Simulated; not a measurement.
# Ge4Cd4Ba2, PBE: a self-consistent calculation at fixed positions

Program: an electronic-structure code (development build), plane waves with its own PAW datasets. The cell is disordered. It was generated, and needn't be a real material.

## Input

Lengths are in Å, energies in eV and positions fractional. Keys for the starting density, mixing and convergence are left out.

```yaml
crystal:
  lattice:
    - [7.276996, -0.826685, -1.540436]
    - [1.194448, 5.862025, -0.088392]
    - [0.373687, -0.348041, 6.151672]
  atoms:
    - { symbol: Ge, position: [0.879003, 0.317397, 0.931548] }
    - { symbol: Ge, position: [0.660656, 0.812207, 0.458722] }
    - { symbol: Ge, position: [0.449978, 0.447851, 0.559296] }
    - { symbol: Ge, position: [0.100088, 0.322379, 0.635794] }
    - { symbol: Cd, position: [0.760178, 0.20908, 0.316207] }
    - { symbol: Cd, position: [0.487552, 0.54527, 0.126705] }
    - { symbol: Cd, position: [0.204771, 0.272158, 0.222771] }
    - { symbol: Cd, position: [0.109945, 0.657207, 0.951573] }
    - { symbol: Ba, position: [0.099139, 0.816566, 0.456919] }
    - { symbol: Ba, position: [0.480637, 0.030291, 0.873924] }
kpoints:
  mp_grid: { grid: [3, 3, 3], shift: [0.0, 0.0, 0.0] }
magnetization:
  spin_polarized: false
scf:
  occupations: { method: fermi_dirac }
  lower_state_search: "off"
hamiltonian:
  pseudopotentials: { kind: paw }
  xc: pbe
basis:
  ecutwfc: 420
```

## Result

- Free energy: -62095.9342 eV per cell, -6209.5934 eV per atom (its zero depends on the PAW datasets)
- Energy extrapolated to zero smearing: -62095.8470 eV per cell
- Valence electrons: 156
- k-points at the start of the run: 14
- Spin: not polarised

Electrons near each atom are the smooth valence density's integral over a sphere (radii in Å: Ge 1.40, Cd 1.40, Ba 1.40). The spheres may overlap, only waves up to 11 Å⁻¹ are summed, and the values aren't ionic charges.

| Atom | Electrons |
|---|---|
| Ge 1 | 12.70 |
| Ge 2 | 12.69 |
| Ge 3 | 12.70 |
| Ge 4 | 12.90 |
| Cd 5 | 18.75 |
| Cd 6 | 18.79 |
| Cd 7 | 18.82 |
| Cd 8 | 18.82 |
| Ba 9 | 7.46 |
| Ba 10 | 7.42 |

Long-wave Fourier components of the smooth valence density, as its integral over the cell times exp(-iG·r), in electrons:

| h k l | d, Å | Re | Im |
|---|---|---|---|
| 1 0 0 | 7.386 | 1.41 | -9.96 |
| 0 0 1 | 6.106 | 2.76 | -22.1 |
| 0 1 0 | 5.953 | -32.5 | -24.8 |
| 1 0 -1 | 5.054 | 2.60 | -25.0 |
| 1 1 0 | 4.832 | 8.54 | 6.08 |
| 1 -1 0 | 4.460 | 1.95 | 30.5 |
| 1 0 1 | 4.420 | 16.9 | 0.92 |
| 0 1 -1 | 4.364 | -2.23 | 5.12 |
| 0 1 1 | 4.168 | -27.2 | 3.90 |
| 1 1 -1 | 4.045 | 8.39 | 12.4 |
| 2 0 0 | 3.693 | 3.93 | -25.0 |
| 1 -1 -1 | 3.686 | -32.3 | 8.61 |
| 1 1 1 | 3.576 | 7.37 | -14.3 |
| 1 -1 1 | 3.523 | -15.6 | -27.2 |

This state isn't known to be the ground state.
